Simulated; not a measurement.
# Dy7Se16Rb4Cu4, PBEsol: a self-consistent calculation at fixed positions

Program: an electronic-structure code (development build), plane waves with its own PAW datasets. The cell is a crystal's, with a point defect. It was generated, and needn't be a real material.

## Input

Lengths are in Å, energies in eV and positions fractional. Keys for the starting density, mixing and convergence are left out.

```yaml
crystal:
  lattice:
    - [8.30086, -0.01387, 0.029755]
    - [2.087057, -7.106128, 0.005483]
    - [4.098871, -0.010905, -14.338744]
  atoms:
    - { symbol: Dy, position: [0.192935, 0.228705, 0.939853] }
    - { symbol: Dy, position: [0.708188, 0.281882, 0.924096] }
    - { symbol: Dy, position: [0.095955, 0.721251, 0.443138] }
    - { symbol: Dy, position: [0.600701, 0.767175, 0.422747] }
    - { symbol: Dy, position: [0.294543, 0.736036, 0.061096] }
    - { symbol: Dy, position: [0.380878, 0.247076, 0.564564] }
    - { symbol: Dy, position: [0.916096, 0.277633, 0.574281] }
    - { symbol: Se, position: [0.015972, 0.994515, 0.000926] }
    - { symbol: Se, position: [0.495113, 0.993916, 0.005927] }
    - { symbol: Se, position: [0.239496, 0.034163, 0.506629] }
    - { symbol: Se, position: [0.723906, 0.011856, 0.49306] }
    - { symbol: Rb, position: [0.20682, 0.779322, 0.752193] }
    - { symbol: Rb, position: [0.687896, 0.757177, 0.746664] }
    - { symbol: Rb, position: [0.323774, 0.211299, 0.239775] }
    - { symbol: Rb, position: [0.826245, 0.246394, 0.242761] }
    - { symbol: Se, position: [0.327699, 0.133594, 0.761317] }
    - { symbol: Se, position: [0.843913, 0.143199, 0.751897] }
    - { symbol: Se, position: [0.152701, 0.877271, 0.266645] }
    - { symbol: Se, position: [0.661045, 0.867515, 0.244577] }
    - { symbol: Se, position: [0.416334, 0.462296, 0.401106] }
    - { symbol: Se, position: [0.94976, 0.470701, 0.371918] }
    - { symbol: Se, position: [0.432726, 0.504811, 0.887357] }
    - { symbol: Se, position: [0.932454, 0.498329, 0.885442] }
    - { symbol: Se, position: [0.078537, 0.532186, 0.60089] }
    - { symbol: Se, position: [0.582922, 0.528201, 0.599072] }
    - { symbol: Se, position: [0.059677, 0.503893, 0.101252] }
    - { symbol: Se, position: [0.584656, 0.467824, 0.100746] }
    - { symbol: Cu, position: [0.043433, 0.343397, 0.757566] }
    - { symbol: Cu, position: [0.553268, 0.337092, 0.745979] }
    - { symbol: Cu, position: [0.456567, 0.704038, 0.235463] }
    - { symbol: Cu, position: [0.962466, 0.704532, 0.252182] }
kpoints:
  mp_grid: { grid: [3, 3, 2], shift: [0.5, 0.0, 0.0] }
magnetization:
  spin_polarized: false
scf:
  occupations: { method: fermi_dirac }
  lower_state_search: "off"
hamiltonian:
  pseudopotentials: { kind: paw }
  xc: pbesol
total_charge: -2
basis:
  ecutwfc: 420
```

## Result

- Free energy: -199481.2343 eV per cell, -6434.8785 eV per atom (its zero depends on the PAW datasets)
- Energy extrapolated to zero smearing: -199478.5192 eV per cell
- Valence electrons: 510
- k-points at the start of the run: 10
- Spin: not polarised

Electrons near each atom are the smooth valence density's integral over a sphere (radii in Å: Dy 1.40, Se 1.40, Rb 1.40, Cu 1.40). The spheres may overlap, only waves up to 11 Å⁻¹ are summed, and the values aren't ionic charges.

| Atom | Electrons |
|---|---|
| Dy 1 | 18.02 |
| Dy 2 | 18.04 |
| Dy 3 | 17.96 |
| Dy 4 | 17.92 |
| Dy 5 | 17.86 |
| Dy 6 | 18.01 |
| Dy 7 | 17.96 |
| Se 8 | 15.08 |
| Se 9 | 14.95 |
| Se 10 | 15.19 |
| Se 11 | 15.06 |
| Rb 12 | 7.49 |
| Rb 13 | 7.47 |
| Rb 14 | 7.49 |
| Rb 15 | 7.48 |
| Se 16 | 15.17 |
| Se 17 | 15.23 |
| Se 18 | 15.17 |
| Se 19 | 15.12 |
| Se 20 | 15.06 |
| Se 21 | 15.09 |
| Se 22 | 15.19 |
| Se 23 | 15.29 |
| Se 24 | 15.24 |
| Se 25 | 15.08 |
| Se 26 | 14.97 |
| Se 27 | 15.02 |
| Cu 28 | 18.85 |
| Cu 29 | 18.56 |
| Cu 30 | 18.45 |
| Cu 31 | 18.60 |

Long-wave Fourier components of the smooth valence density, as its integral over the cell times exp(-iG·r), in electrons:

| h k l | d, Å | Re | Im |
|---|---|---|---|
| 0 0 1 | 14.353 | -14.3 | 8.67 |
| 1 0 0 | 7.685 | 1.96 | -22.5 |
| 1 0 1 | 7.657 | -10.3 | -8.09 |
| 0 0 2 | 7.177 | 8.74 | 14.9 |
| 0 1 0 | 7.103 | -51.1 | -21.0 |
| 0 1 1 | 6.367 | 120 | -25.8 |
| 0 1 -1 | 6.364 | -119 | -0.34 |
| 1 0 -1 | 6.141 | -0.06 | -13.3 |
| 1 1 0 | 6.116 | 4.21 | -15.4 |
| 1 1 1 | 6.103 | 37.4 | -16.1 |
| 1 0 2 | 6.099 | -17.5 | -14.8 |
| 1 1 -1 | 5.246 | 17.7 | -18.0 |
| 1 1 2 | 5.222 | 0.04 | -8.64 |
| 0 1 2 | 5.050 | 11.3 | -12.7 |

This state isn't known to be the ground state.
